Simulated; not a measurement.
# Cl8Zr2, r2SCAN: a self-consistent calculation at fixed positions

Program: an electronic-structure code (development build), plane waves with its own PAW datasets. The cell is strained, with displaced atoms. It was generated, and needn't be a real material.

## Input

Lengths are in Å, energies in eV and positions fractional. Keys for the starting density, mixing and convergence are left out.

```yaml
crystal:
  lattice:
    - [6.41703, -0.016071, -0.006161]
    - [-0.018713, 7.454745, -0.055251]
    - [-2.091632, -0.038819, 5.922926]
  atoms:
    - { symbol: Cl, position: [0.226273, 0.1057, 0.99929] }
    - { symbol: Cl, position: [0.764913, 0.109153, 0.49451] }
    - { symbol: Cl, position: [0.775815, 0.892433, 0.002367] }
    - { symbol: Cl, position: [0.226979, 0.899481, 0.502682] }
    - { symbol: Zr, position: [0.992133, 0.161314, 0.248119] }
    - { symbol: Zr, position: [0.999805, 0.83807, 0.748181] }
    - { symbol: Cl, position: [0.743625, 0.363157, 0.027217] }
    - { symbol: Cl, position: [0.253008, 0.366315, 0.483137] }
    - { symbol: Cl, position: [0.254791, 0.643901, 0.979969] }
    - { symbol: Cl, position: [0.753924, 0.638101, 0.522608] }
kpoints:
  mp_grid: { grid: [3, 3, 3], shift: [0.5, 0.0, 0.5] }
magnetization:
  spin_polarized: false
scf:
  occupations: { method: fermi_dirac }
  lower_state_search: "off"
hamiltonian:
  pseudopotentials: { kind: paw }
  xc: r2scan
basis:
  ecutwfc: 500
```

## Result

- Free energy: -17079.1764 eV per cell, -1707.9176 eV per atom (its zero depends on the PAW datasets)
- Energy extrapolated to zero smearing: -17079.1764 eV per cell
- Valence electrons: 80
- k-points at the start of the run: 14
- Spin: not polarised

Electrons near each atom are the smooth valence density's integral over a sphere (radii in Å: Cl 1.28, Zr 1.40). The spheres may overlap, only waves up to 11 Å⁻¹ are summed, and the values aren't ionic charges.

| Atom | Electrons |
|---|---|
| Cl 1 | 6.27 |
| Cl 2 | 6.26 |
| Cl 3 | 6.28 |
| Cl 4 | 6.27 |
| Zr 5 | 9.97 |
| Zr 6 | 10.03 |
| Cl 7 | 6.25 |
| Cl 8 | 6.23 |
| Cl 9 | 6.25 |
| Cl 10 | 6.28 |

Long-wave Fourier components of the smooth valence density, as the integral over the cell of the density times exp(-iG·r), in electrons:

| h k l | d, Å | Re | Im |
|---|---|---|---|
| 0 1 0 | 7.454 | 14.2 | 0.08 |
| 1 0 0 | 6.049 | 21.9 | 0.45 |
| 0 0 1 | 5.920 | -0.04 | -0.21 |
| 1 0 -1 | 5.184 | -1.10 | -0.10 |
| 1 -1 0 | 4.719 | 10.8 | -0.46 |
| 1 1 0 | 4.675 | 11.7 | 0.41 |
| 0 1 -1 | 4.670 | 16.7 | 0.29 |
| 0 1 1 | 4.603 | -16.1 | 0.15 |
| 1 1 -1 | 4.265 | 16.5 | 0.17 |
| 1 -1 -1 | 4.247 | -16.2 | -0.43 |
| 0 2 0 | 3.727 | -5.17 | 0.02 |
| 1 0 1 | 3.663 | 0.86 | 0.01 |
| 1 -1 1 | 3.308 | 9.06 | 0.65 |
| 1 1 1 | 3.268 | -7.58 | -1.03 |

This state isn't known to be the ground state.
